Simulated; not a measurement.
# Ga4Sb4, PBE: a self-consistent calculation at fixed positions

Program: an electronic-structure code (development build), plane waves with its own PAW datasets. The cell is disordered. It was generated, and needn't be a real material.

## Input

Lengths are in Å, energies in eV and positions fractional. Keys for the starting density, mixing and convergence are left out.

```yaml
crystal:
  lattice:
    - [5.889957, 0.713211, -0.373694]
    - [0.558342, 6.82193, -0.288623]
    - [-0.926348, 0.600937, 6.485503]
  atoms:
    - { symbol: Ga, position: [0.975905, 0.049855, 0.244992] }
    - { symbol: Ga, position: [0.028219, 0.162904, 0.774982] }
    - { symbol: Ga, position: [0.689987, 0.423905, 0.97133] }
    - { symbol: Ga, position: [0.448627, 0.814749, 0.094662] }
    - { symbol: Sb, position: [0.952058, 0.745809, 0.893901] }
    - { symbol: Sb, position: [0.427224, 0.237646, 0.242941] }
    - { symbol: Sb, position: [0.433525, 0.896869, 0.602331] }
    - { symbol: Sb, position: [0.251724, 0.484158, 0.598963] }
kpoints:
  mp_grid: { grid: [3, 3, 3], shift: [0.0, 0.5, 0.5] }
magnetization:
  spin_polarized: false
scf:
  occupations: { method: fermi_dirac }
  lower_state_search: "off"
hamiltonian:
  pseudopotentials: { kind: paw }
  xc: pbe
basis:
  ecutwfc: 420
```

## Result

- Free energy: -41068.1570 eV per cell, -5133.5196 eV per atom (its zero depends on the PAW datasets)
- Energy extrapolated to zero smearing: -41068.0850 eV per cell
- Valence electrons: 112
- k-points at the start of the run: 14
- Spin: not polarised

Electrons near each atom are the smooth valence density's integral over a sphere (radii in Å: Ga 1.40, Sb 1.40). The spheres may overlap, only waves up to 11 Å⁻¹ are summed, and the values aren't ionic charges.

| Atom | Electrons |
|---|---|
| Ga 1 | 11.63 |
| Ga 2 | 11.62 |
| Ga 3 | 11.68 |
| Ga 4 | 11.62 |
| Sb 5 | 12.95 |
| Sb 6 | 12.93 |
| Sb 7 | 12.91 |
| Sb 8 | 12.90 |

Long-wave Fourier components of the smooth valence density, as its integral over the cell times exp(-iG·r), in electrons:

| h k l | d, Å | Re | Im |
|---|---|---|---|
| 0 1 0 | 6.687 | 9.63 | -1.65 |
| 0 0 1 | 6.438 | 13.3 | 5.86 |
| 1 0 0 | 5.700 | -3.38 | -12.8 |
| 1 1 0 | 4.885 | 5.55 | -7.26 |
| 0 1 1 | 4.834 | -13.2 | -5.49 |
| 1 0 -1 | 4.775 | 4.42 | 6.90 |
| 0 1 -1 | 4.463 | 6.86 | 16.6 |
| 1 1 -1 | 4.128 | 4.23 | -4.52 |
| 1 -1 0 | 3.941 | 5.72 | 2.48 |
| 1 0 1 | 3.894 | 7.52 | 35.3 |
| 1 1 1 | 3.692 | 14.9 | -14.0 |
| 1 -1 -1 | 3.682 | 12.0 | -14.4 |
| 0 2 0 | 3.344 | -4.73 | 9.79 |
| 0 0 2 | 3.219 | -7.48 | -12.6 |

This state isn't known to be the ground state.
